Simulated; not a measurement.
# FeSb, r2SCAN: a self-consistent calculation at fixed positions

Program: an electronic-structure code (development build), plane waves with its own PAW datasets. The cell is a known structure type with other elements put in, at an estimated volume. It was generated, and needn't be a real material.

## Input

Lengths are in Å, energies in eV and positions fractional. Keys for the starting density, mixing and convergence are left out.

```yaml
crystal:
  lattice:
    - [0.0, 2.76632632, 2.76632632]
    - [2.76632632, 0.0, 2.76632632]
    - [2.76632632, 2.76632632, 0.0]
  atoms:
    - { symbol: Fe, position: [0.0, 0.0, 0.0], spin: 5.0 }
    - { symbol: Sb, position: [0.5, 0.5, 0.5] }
kpoints:
  mp_grid: { grid: [6, 6, 6], shift: [0.0, 0.0, 0.0] }
magnetization:
  spin_polarized: true
scf:
  occupations: { method: fermi_dirac, width: 0.0792 }
hamiltonian:
  pseudopotentials: { kind: paw }
  xc: r2scan
basis:
  ecutwfc: 500
```

## Result

- Free energy: -10984.1233 eV per cell, -5492.0616 eV per atom (its zero depends on the PAW datasets)
- Energy extrapolated to zero smearing: -10984.1124 eV per cell
- Valence electrons: 31
- k-points at the start of the run: 112 (the crystal's symmetry wasn't imposed)
- Spin: collinear
- Total spin moment of the cell: about 2.9 μB

Electrons near each atom are the smooth valence density's integral over a sphere (radii in Å: Fe 1.40, Sb 1.40). The spheres may overlap, only waves up to 11 Å⁻¹ are summed, and the values aren't ionic charges. The spin moments are the program's own, from other spheres that don't overlap.

| Atom | Electrons | Spin moment, μB |
|---|---|---|
| Fe 1 | 15.27 | 2.99 |
| Sb 2 | 13.18 | -0.11 |

Long-wave Fourier components of the smooth valence density, as its integral over the cell times exp(-iG·r), in electrons:

| h k l | d, Å | Re | Im |
|---|---|---|---|
| 0 0 1 | 3.194 | 2.43 | 0.00 |
| 0 1 0 | 3.194 | 2.43 | 0.00 |
| 1 0 0 | 3.194 | 2.43 | 0.00 |
| 1 1 1 | 3.194 | 2.43 | 0.00 |
| 0 1 1 | 2.766 | 19.0 | 0.00 |
| 1 0 1 | 2.766 | 19.2 | 0.00 |
| 1 1 0 | 2.766 | 19.0 | 0.00 |
| 1 2 1 | 1.956 | 13.9 | 0.00 |
| 2 1 1 | 1.956 | 13.9 | 0.00 |
| 0 1 -1 | 1.956 | 13.9 | 0.00 |
| 1 0 -1 | 1.956 | 13.9 | 0.00 |
| 1 1 2 | 1.956 | 13.9 | 0.00 |
| 1 -1 0 | 1.956 | 13.9 | 0.00 |
| 1 1 -1 | 1.668 | 2.29 | 0.00 |

This state isn't known to be the ground state.
